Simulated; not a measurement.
# Y2V2O8, a composed functional: a self-consistent calculation at fixed positions

Program: an electronic-structure code (development build), plane waves with its own PAW datasets. The cell matches entry 9009764 of the Crystallography Open Database, at 1.029 times its volume per atom.

## Input

Lengths are in Å, energies in eV and positions fractional. Keys for the starting density, mixing and convergence are left out.

```yaml
crystal:
  lattice:
    - [-3.593712, 3.593712, 3.175187]
    - [3.593712, -3.593712, 3.175187]
    - [3.593712, 3.593712, -3.175187]
  atoms:
    - { symbol: "Y", position: [0.875, 0.125, 0.75] }
    - { symbol: "Y", position: [0.125, 0.875, 0.25] }
    - { symbol: V, position: [0.625, 0.375, 0.25] }
    - { symbol: V, position: [0.375, 0.625, 0.75] }
    - { symbol: O, position: [0.635, 0.2008, 0.4342] }
    - { symbol: O, position: [0.2008, 0.2666, 0.5658] }
    - { symbol: O, position: [0.2666, 0.2008, 0.0658] }
    - { symbol: O, position: [0.2008, 0.635, 0.9342] }
    - { symbol: O, position: [0.365, 0.7992, 0.5658] }
    - { symbol: O, position: [0.7992, 0.365, 0.0658] }
    - { symbol: O, position: [0.7334, 0.7992, 0.9342] }
    - { symbol: O, position: [0.7992, 0.7334, 0.4342] }
kpoints:
  mp_grid: { grid: [4, 4, 4], shift: [0.5, 0.5, 0.5] }
magnetization:
  spin_polarized: false
scf:
  occupations: { method: cold, width: 0.2599 }
  lower_state_search: "off"
hamiltonian:
  pseudopotentials: { kind: paw }
  xc:
    exchange: { pbe: { weight: 1.0, kappa: 0.871, mu: 0.1046 } }
    correlation: { pbe: { weight: 1.0, beta: 0.0583 } }
basis:
  ecutwfc: 420
```

## Result

- Free energy: -17792.8020 eV per cell, -1482.7335 eV per atom (its zero depends on the PAW datasets)
- Energy extrapolated to zero smearing: -17792.8020 eV per cell
- Valence electrons: 96
- k-points at the start of the run: 11
- Spin: not polarised

Electrons near each atom are the smooth valence density's integral over a sphere (radii in Å: Y 1.40, V 1.40, O 0.95). The spheres may overlap, only waves up to 11 Å⁻¹ are summed, and the values aren't ionic charges.

| Atom | Electrons |
|---|---|
| Y 1 | 8.87 |
| Y 2 | 8.87 |
| V 3 | 14.66 |
| V 4 | 14.66 |
| O 5 | 5.70 |
| O 6 | 5.70 |
| O 7 | 5.70 |
| O 8 | 5.70 |
| O 9 | 5.70 |
| O 10 | 5.70 |
| O 11 | 5.70 |
| O 12 | 5.70 |

Long-wave Fourier components of the smooth valence density, as its integral over the cell times exp(-iG·r), in electrons:

| h k l | d, Å | Re | Im |
|---|---|---|---|
| 0 1 0 | 4.759 | -5.55 | 0.00 |
| 0 1 -1 | 4.759 | 5.55 | 0.00 |
| 1 0 0 | 4.759 | -5.55 | 0.00 |
| 1 0 -1 | 4.759 | -5.55 | 0.00 |
| 1 -1 -1 | 3.594 | 37.0 | 0.00 |
| 1 -1 1 | 3.594 | -37.0 | 0.00 |
| 1 -2 0 | 2.868 | 14.4 | 0.00 |
| 2 -1 -1 | 2.868 | -14.4 | 0.00 |
| 0 1 1 | 2.868 | -14.4 | 0.00 |
| 0 1 -2 | 2.868 | 14.4 | 0.00 |
| 1 0 1 | 2.868 | 14.4 | 0.00 |
| 1 0 -2 | 2.868 | 14.4 | 0.00 |
| 1 -2 1 | 2.868 | 14.4 | 0.00 |
| 2 -1 0 | 2.868 | 14.4 | 0.00 |

This state isn't known to be the ground state.
